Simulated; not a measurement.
# Mn2O4, r2SCAN +U: a self-consistent calculation at fixed positions

Program: an electronic-structure code (development build), plane waves with its own PAW datasets. The cell is a known structure type with other elements put in, at an estimated volume. It was generated, and needn't be a real material.

## Input

Lengths are in Å, energies in eV and positions fractional. Keys for the starting density, mixing and convergence are left out.

```yaml
crystal:
  lattice:
    - [4.52757861, 0.0, 0.0]
    - [0.0, 4.52757861, 0.0]
    - [0.0, 0.0, 2.97621139]
  atoms:
    - { symbol: Mn, position: [0.0, 0.0, 0.0], spin: 3.0 }
    - { symbol: Mn, position: [0.5, 0.5, 0.5], spin: 3.0 }
    - { symbol: O, position: [0.304, 0.304, 0.0] }
    - { symbol: O, position: [0.696, 0.696, 0.0] }
    - { symbol: O, position: [0.804, 0.196, 0.5] }
    - { symbol: O, position: [0.196, 0.804, 0.5] }
kpoints:
  mp_grid: { grid: [4, 4, 6], shift: [0.5, 0.5, 0.0] }
magnetization:
  spin_polarized: true
scf:
  occupations: { method: fermi_dirac, width: 0.0432 }
hamiltonian:
  pseudopotentials: { kind: paw }
  xc: r2scan
  hubbard:
    projectors: all-electron-ortho-atomic
    sites: [{ species: Mn, l: d, u_eff: 2.95 }]
basis:
  ecutwfc: 500
```

## Result

- Free energy: -10079.7947 eV per cell, -1679.9658 eV per atom (its zero depends on the PAW datasets)
- Energy extrapolated to zero smearing: -10079.7923 eV per cell
- Valence electrons: 54
- k-points at the start of the run: 12
- Spin: collinear
- Total spin moment of the cell: about 6.1 μB

Electrons near each atom are the smooth valence density's integral over a sphere (radii in Å: Mn 1.40, O 0.95). The spheres may overlap, only waves up to 11 Å⁻¹ are summed, and the values aren't ionic charges. The spin moments are the program's own, from other spheres that don't overlap.

| Atom | Electrons | Spin moment, μB |
|---|---|---|
| Mn 1 | 15.19 | 2.95 |
| Mn 2 | 15.19 | 2.95 |
| O 3 | 5.70 | -0.15 |
| O 4 | 5.70 | -0.15 |
| O 5 | 5.70 | -0.15 |
| O 6 | 5.70 | -0.15 |

Long-wave Fourier components of the smooth valence density, as its integral over the cell times exp(-iG·r), in electrons:

| h k l | d, Å | Re | Im |
|---|---|---|---|
| 1 1 0 | 3.201 | 22.9 | 0.00 |
| 1 -1 0 | 3.201 | 22.9 | 0.00 |
| 0 1 1 | 2.487 | 12.7 | 0.00 |
| 0 1 -1 | 2.487 | 12.7 | 0.00 |
| 1 0 1 | 2.487 | 12.7 | 0.00 |
| 1 0 -1 | 2.487 | 12.7 | 0.00 |
| 0 2 0 | 2.264 | 5.81 | 0.00 |
| 2 0 0 | 2.264 | 5.81 | 0.00 |
| 1 1 1 | 2.180 | -12.0 | 0.00 |
| 1 1 -1 | 2.180 | -12.0 | 0.00 |
| 1 -1 1 | 2.180 | 12.0 | 0.00 |
| 1 -1 -1 | 2.180 | 12.0 | 0.00 |
| 1 2 0 | 2.025 | 7.31 | 0.00 |
| 1 -2 0 | 2.025 | -7.31 | 0.00 |

This state isn't known to be the ground state.
